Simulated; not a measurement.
# NaF6P, a composed functional: a self-consistent calculation at fixed positions

Program: an electronic-structure code (development build), plane waves with its own PAW datasets. The cell is disordered. It was generated, and needn't be a real material.

## Input

Lengths are in Å, energies in eV and positions fractional. Keys for the starting density, mixing and convergence are left out.

```yaml
crystal:
  lattice:
    - [5.054432, -1.159031, -0.309572]
    - [0.349072, 4.395572, -0.353037]
    - [0.470905, 0.016993, 5.273456]
  atoms:
    - { symbol: Na, position: [0.916201, 0.693218, 0.086943] }
    - { symbol: F, position: [0.964744, 0.273217, 0.627152] }
    - { symbol: F, position: [0.66207, 0.175277, 0.329825] }
    - { symbol: F, position: [0.254537, 0.119683, 0.412434] }
    - { symbol: F, position: [0.264649, 0.244692, 0.05278] }
    - { symbol: F, position: [0.416288, 0.683624, 0.07245] }
    - { symbol: F, position: [0.523414, 0.50781, 0.567651] }
    - { symbol: P, position: [0.53813, 0.024667, 0.744656] }
kpoints:
  mp_grid: { grid: [4, 4, 4], shift: [0.0, 0.5, 0.5] }
magnetization:
  spin_polarized: false
scf:
  occupations: { method: fermi_dirac, width: 0.041 }
  lower_state_search: "off"
hamiltonian:
  pseudopotentials: { kind: paw }
  xc: { exchange: { b88: 0.48, rpbe: 0.52 }, correlation: lda }
basis:
  ecutwfc: 420
```

## Result

- Free energy: -7180.2772 eV per cell, -897.5346 eV per atom (its zero depends on the PAW datasets)
- Energy extrapolated to zero smearing: -7180.2512 eV per cell
- Valence electrons: 56
- k-points at the start of the run: 32
- Spin: not polarised

Electrons near each atom are the smooth valence density's integral over a sphere (radii in Å: Na 1.40, F 0.96, P 1.39). The spheres may overlap, only waves up to 11 Å⁻¹ are summed, and the values aren't ionic charges.

| Atom | Electrons |
|---|---|
| Na 1 | 8.07 |
| F 2 | 6.49 |
| F 3 | 6.52 |
| F 4 | 6.44 |
| F 5 | 6.50 |
| F 6 | 6.53 |
| F 7 | 6.54 |
| P 8 | 3.37 |

Long-wave Fourier components of the smooth valence density, as its integral over the cell times exp(-iG·r), in electrons:

| h k l | d, Å | Re | Im |
|---|---|---|---|
| 0 0 1 | 5.281 | -0.60 | -7.66 |
| 1 0 0 | 5.143 | -6.20 | -3.65 |
| 0 1 0 | 4.370 | -2.21 | -9.57 |
| 1 0 1 | 3.716 | 1.31 | -2.64 |
| 1 0 -1 | 3.654 | 4.87 | -6.15 |
| 1 -1 0 | 3.585 | 6.11 | -1.46 |
| 0 1 -1 | 3.482 | -4.63 | 17.9 |
| 0 1 1 | 3.262 | -1.32 | 10.6 |
| 1 1 0 | 3.123 | -2.72 | -3.95 |
| 1 -1 1 | 3.062 | -5.83 | -0.56 |
| 1 -1 -1 | 2.879 | 8.68 | -1.13 |
| 1 1 -1 | 2.733 | -14.9 | 3.27 |
| 1 1 1 | 2.646 | -1.93 | 9.50 |
| 0 0 2 | 2.640 | 11.6 | -12.8 |

This state isn't known to be the ground state.
